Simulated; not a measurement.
# Se8PbY6, PBE: a self-consistent calculation at fixed positions

Program: an electronic-structure code (development build), plane waves with its own PAW datasets. The cell is a known structure type with other elements put in, then strained and with its atoms displaced. It was generated, and needn't be a real material.

## Input

Lengths are in Å, energies in eV and positions fractional. Keys for the starting density, mixing and convergence are left out.

```yaml
crystal:
  lattice:
    - [5.261625, 3.00423, 4.352747]
    - [-5.255202, 3.020732, 4.333513]
    - [0.017503, -6.019792, 4.339523]
  atoms:
    - { symbol: Se, position: [0.232917, 0.235371, 0.247688] }
    - { symbol: Se, position: [0.758254, 0.755816, 0.754421] }
    - { symbol: Se, position: [0.380797, 0.138547, 0.750058] }
    - { symbol: Se, position: [0.741229, 0.367153, 0.115687] }
    - { symbol: Se, position: [0.11882, 0.740266, 0.364633] }
    - { symbol: Se, position: [0.632674, 0.880511, 0.254263] }
    - { symbol: Se, position: [0.252051, 0.616618, 0.878691] }
    - { symbol: Se, position: [0.891401, 0.252447, 0.611525] }
    - { symbol: Pb, position: [0.01103, 0.997508, 0.004225] }
    - { symbol: "Y", position: [0.227643, 0.411659, 0.571704] }
    - { symbol: "Y", position: [0.561279, 0.222042, 0.421729] }
    - { symbol: "Y", position: [0.411666, 0.547848, 0.226657] }
    - { symbol: "Y", position: [0.760722, 0.577872, 0.420892] }
    - { symbol: "Y", position: [0.432693, 0.78007, 0.589496] }
    - { symbol: "Y", position: [0.589402, 0.441904, 0.761526] }
kpoints:
  mp_grid: { grid: [3, 3, 3], shift: [0.0, 0.0, 0.5] }
magnetization:
  spin_polarized: false
scf:
  occupations: { method: fermi_dirac }
  lower_state_search: "off"
hamiltonian:
  pseudopotentials: { kind: paw }
  xc: pbe
basis:
  ecutwfc: 420
```

## Result

- Free energy: -78766.8799 eV per cell, -5251.1253 eV per atom (its zero depends on the PAW datasets)
- Energy extrapolated to zero smearing: -78766.7343 eV per cell
- Valence electrons: 208
- k-points at the start of the run: 14
- Spin: not polarised

Electrons near each atom are the smooth valence density's integral over a sphere (radii in Å: Se 1.40, Pb 1.40, Y 1.40). The spheres may overlap, only waves up to 11 Å⁻¹ are summed, and the values aren't ionic charges.

| Atom | Electrons |
|---|---|
| Se 1 | 15.14 |
| Se 2 | 15.12 |
| Se 3 | 15.16 |
| Se 4 | 15.09 |
| Se 5 | 15.06 |
| Se 6 | 15.06 |
| Se 7 | 15.11 |
| Se 8 | 15.08 |
| Pb 9 | 11.69 |
| Y 10 | 9.11 |
| Y 11 | 9.08 |
| Y 12 | 9.06 |
| Y 13 | 9.09 |
| Y 14 | 9.01 |
| Y 15 | 9.12 |

Long-wave Fourier components of the smooth valence density, as its integral over the cell times exp(-iG·r), in electrons:

| h k l | d, Å | Re | Im |
|---|---|---|---|
| 1 0 0 | 7.459 | -16.3 | -0.79 |
| 0 1 0 | 7.451 | -18.4 | -3.24 |
| 0 0 1 | 7.420 | -17.9 | -1.29 |
| 1 0 1 | 5.303 | 5.55 | -3.50 |
| 1 1 0 | 5.285 | 3.33 | 1.92 |
| 0 1 1 | 5.283 | 4.71 | -0.49 |
| 1 -1 0 | 5.258 | 9.67 | 0.13 |
| 0 1 -1 | 5.233 | 5.97 | 3.62 |
| 1 0 -1 | 5.218 | 5.38 | 1.33 |
| 1 1 1 | 4.342 | 21.0 | -0.23 |
| 1 -1 1 | 4.300 | 11.5 | -0.94 |
| 1 -1 -1 | 4.281 | 12.8 | -3.30 |
| 1 1 -1 | 4.268 | 15.1 | 3.58 |
| 2 0 0 | 3.730 | -34.8 | -4.48 |

This state isn't known to be the ground state.
